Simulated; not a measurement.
# Rh3La, r2SCAN: a self-consistent calculation at fixed positions

Program: an electronic-structure code (development build), plane waves with its own PAW datasets. The cell is a known structure type with other elements put in, at an estimated volume. It was generated, and needn't be a real material.

## Input

Lengths are in Å, energies in eV and positions fractional. Keys for the starting density, mixing and convergence are left out.

```yaml
crystal:
  lattice:
    - [4.025814, 0.0, 0.0]
    - [0.0, 4.025814, 0.0]
    - [0.0, 0.0, 4.025814]
  atoms:
    - { symbol: Rh, position: [0.0, 0.5, 0.5] }
    - { symbol: Rh, position: [0.5, 0.0, 0.5] }
    - { symbol: Rh, position: [0.5, 0.5, 0.0] }
    - { symbol: La, position: [0.0, 0.0, 0.0] }
kpoints:
  mp_grid: { grid: [5, 5, 5], shift: [0.5, 0.5, 0.5] }
magnetization:
  spin_polarized: false
scf:
  occupations: { method: gaussian, width: 0.1077 }
  lower_state_search: "off"
hamiltonian:
  pseudopotentials: { kind: paw }
  xc: r2scan
basis:
  ecutwfc: 500
```

## Result

- Free energy: -25511.8163 eV per cell, -6377.9541 eV per atom (its zero depends on the PAW datasets)
- Energy extrapolated to zero smearing: -25511.8057 eV per cell
- Valence electrons: 62
- k-points at the start of the run: 10
- Spin: not polarised

Electrons near each atom are the smooth valence density's integral over a sphere (radii in Å: Rh 1.40, La 1.40). The spheres may overlap, only waves up to 11 Å⁻¹ are summed, and the values aren't ionic charges.

| Atom | Electrons |
|---|---|
| Rh 1 | 16.40 |
| Rh 2 | 16.40 |
| Rh 3 | 16.40 |
| La 4 | 8.66 |

Long-wave Fourier components of the smooth valence density, as the integral over the cell of the density times exp(-iG·r), in electrons:

| h k l | d, Å | Re | Im |
|---|---|---|---|
| 0 0 1 | 4.026 | -6.93 | 0.00 |
| 0 1 0 | 4.026 | -6.93 | 0.00 |
| 1 0 0 | 4.026 | -6.93 | 0.00 |
| 0 1 1 | 2.847 | -6.59 | 0.00 |
| 0 1 -1 | 2.847 | -6.59 | 0.00 |
| 1 0 1 | 2.847 | -6.59 | 0.00 |
| 1 0 -1 | 2.847 | -6.59 | 0.00 |
| 1 1 0 | 2.847 | -6.59 | 0.00 |
| 1 -1 0 | 2.847 | -6.59 | 0.00 |
| 1 1 1 | 2.324 | 27.0 | 0.00 |
| 1 1 -1 | 2.324 | 27.0 | 0.00 |
| 1 -1 1 | 2.324 | 27.0 | 0.00 |
| 1 -1 -1 | 2.324 | 27.0 | 0.00 |
| 0 0 2 | 2.013 | 21.6 | 0.00 |

This state isn't known to be the ground state.
